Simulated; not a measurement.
# Zn12, a composed functional: a self-consistent calculation at fixed positions

Program: an electronic-structure code (development build), plane waves with its own PAW datasets. The cell is a known structure type with other elements put in, then strained and with its atoms displaced. It was generated, and needn't be a real material.

## Input

Lengths are in Å, energies in eV and positions fractional. Keys for the starting density, mixing and convergence are left out.

```yaml
crystal:
  lattice:
    - [6.283972, -0.117529, -0.227976]
    - [-3.243769, 5.616405, 0.185567]
    - [-3.370492, 1.981855, 5.228988]
  atoms:
    - { symbol: Zn, position: [0.012886, 0.98143, 0.693753] }
    - { symbol: Zn, position: [0.003205, 0.358012, 0.654366] }
    - { symbol: Zn, position: [0.651447, 0.97581, 0.685074] }
    - { symbol: Zn, position: [0.991106, 0.989449, 0.318451] }
    - { symbol: Zn, position: [0.341529, 0.029765, 0.307768] }
    - { symbol: Zn, position: [0.996791, 0.651838, 0.318003] }
    - { symbol: Zn, position: [0.200448, 0.757347, 0.07593] }
    - { symbol: Zn, position: [0.180677, 0.322621, 0.071064] }
    - { symbol: Zn, position: [0.638944, 0.768592, 0.095395] }
    - { symbol: Zn, position: [0.786781, 0.216538, 0.930137] }
    - { symbol: Zn, position: [0.365647, 0.218677, 0.923064] }
    - { symbol: Zn, position: [0.800412, 0.659081, 0.907107] }
kpoints:
  mp_grid: { grid: [4, 4, 4], shift: [0.0, 0.0, 0.5] }
magnetization:
  spin_polarized: false
scf:
  occupations: { method: fermi_dirac, width: 0.1071 }
  lower_state_search: "off"
hamiltonian:
  pseudopotentials: { kind: paw }
  xc: { exchange: r2scan, correlation: pbe }
basis:
  ecutwfc: 500
```

## Result

- Free energy: -39883.6960 eV per cell, -3323.6413 eV per atom (its zero depends on the PAW datasets)
- Energy extrapolated to zero smearing: -39883.6183 eV per cell
- Valence electrons: 144
- k-points at the start of the run: 32
- Spin: not polarised

Electrons near each atom are the smooth valence density's integral over a sphere (radii in Å: Zn 1.40). The spheres may overlap, only waves up to 11 Å⁻¹ are summed, and the values aren't ionic charges.

| Atom | Electrons |
|---|---|
| Zn 1 | 12.35 |
| Zn 2 | 12.18 |
| Zn 3 | 12.15 |
| Zn 4 | 12.47 |
| Zn 5 | 12.44 |
| Zn 6 | 12.49 |
| Zn 7 | 12.25 |
| Zn 8 | 12.54 |
| Zn 9 | 11.91 |
| Zn 10 | 12.18 |
| Zn 11 | 11.93 |
| Zn 12 | 12.45 |

Long-wave Fourier components of the smooth valence density, as its integral over the cell times exp(-iG·r), in electrons:

| h k l | d, Å | Re | Im |
|---|---|---|---|
| 1 -1 -1 | 5.344 | 25.2 | -0.07 |
| 0 1 0 | 5.177 | 24.4 | 1.68 |
| 0 0 1 | 5.080 | 28.5 | -0.92 |
| 1 0 0 | 4.991 | 29.3 | 0.35 |
| 0 1 1 | 4.542 | 8.14 | -1.08 |
| 1 0 -1 | 4.504 | 10.5 | 0.48 |
| 1 -1 0 | 4.326 | 6.82 | -2.66 |
| 1 -1 -2 | 3.260 | -40.9 | 1.75 |
| 1 -2 -1 | 3.239 | -16.6 | 5.21 |
| 1 1 0 | 3.139 | -20.2 | 1.38 |
| 2 -1 -1 | 3.134 | -15.6 | -0.90 |
| 0 1 -1 | 3.106 | -28.2 | -1.04 |
| 1 0 1 | 3.036 | -30.9 | -1.01 |
| 1 -2 -2 | 2.808 | -14.9 | 3.09 |

This state isn't known to be the ground state.
